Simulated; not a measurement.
# Na4Zn2In2, revPBE: a self-consistent calculation at fixed positions

Program: an electronic-structure code (development build), plane waves with its own PAW datasets. The cell is a known structure type with other elements put in, then strained and with its atoms displaced. It was generated, and needn't be a real material.

## Input

Lengths are in Å, energies in eV and positions fractional. Keys for the starting density, mixing and convergence are left out.

```yaml
crystal:
  lattice:
    - [4.334683, 3.596933, 0.102367]
    - [4.52715, -3.823227, -0.168882]
    - [0.041325, -0.198142, -5.476256]
  atoms:
    - { symbol: Na, position: [0.696657, 0.974201, 0.728188] }
    - { symbol: Na, position: [0.319269, 0.02714, 0.279646] }
    - { symbol: Na, position: [0.931278, 0.636617, 0.240011] }
    - { symbol: Na, position: [0.046464, 0.315473, 0.771743] }
    - { symbol: Zn, position: [0.512037, 0.500479, 0.996332] }
    - { symbol: Zn, position: [0.502532, 0.489827, 0.519764] }
    - { symbol: In, position: [0.225985, 0.788255, 0.74106] }
    - { symbol: In, position: [0.804568, 0.20467, 0.27988] }
kpoints:
  mp_grid: { grid: [3, 3, 4], shift: [0.5, 0.0, 0.0] }
magnetization:
  spin_polarized: false
scf:
  occupations: { method: gaussian, width: 0.0181 }
  lower_state_search: "off"
hamiltonian:
  pseudopotentials: { kind: paw }
  xc: revpbe
basis:
  ecutwfc: 420
```

## Result

- Free energy: -23805.9849 eV per cell, -2975.7481 eV per atom (its zero depends on the PAW datasets)
- Energy extrapolated to zero smearing: -23805.9848 eV per cell
- Valence electrons: 86
- k-points at the start of the run: 19
- Spin: not polarised

Electrons near each atom are the smooth valence density's integral over a sphere (radii in Å: Na 1.40, Zn 1.40, In 1.40). The spheres may overlap, only waves up to 11 Å⁻¹ are summed, and the values aren't ionic charges.

| Atom | Electrons |
|---|---|
| Na 1 | 8.37 |
| Na 2 | 8.35 |
| Na 3 | 8.36 |
| Na 4 | 8.34 |
| Zn 5 | 11.30 |
| Zn 6 | 11.26 |
| In 7 | 11.63 |
| In 8 | 11.62 |

Long-wave Fourier components of the smooth valence density, as its integral over the cell times exp(-iG·r), in electrons:

| h k l | d, Å | Re | Im |
|---|---|---|---|
| 0 1 0 | 5.824 | -8.30 | -1.89 |
| 1 0 0 | 5.540 | -7.05 | 1.81 |
| 0 0 1 | 5.465 | -3.53 | 1.73 |
| 1 1 0 | 4.426 | 20.0 | -3.99 |
| 0 1 1 | 4.121 | -12.0 | 1.51 |
| 1 0 -1 | 3.984 | -7.98 | 1.79 |
| 0 1 -1 | 3.862 | 4.04 | 1.10 |
| 1 0 1 | 3.804 | 10.7 | -2.42 |
| 1 -1 0 | 3.699 | -2.75 | 0.79 |
| 1 1 1 | 3.460 | -5.16 | 2.59 |
| 1 1 -1 | 3.419 | 1.54 | -5.24 |
| 1 -1 -1 | 3.171 | 20.5 | -1.76 |
| 1 -1 1 | 2.966 | -16.5 | 2.09 |
| 0 2 0 | 2.912 | 10.8 | -1.32 |

This state isn't known to be the ground state.
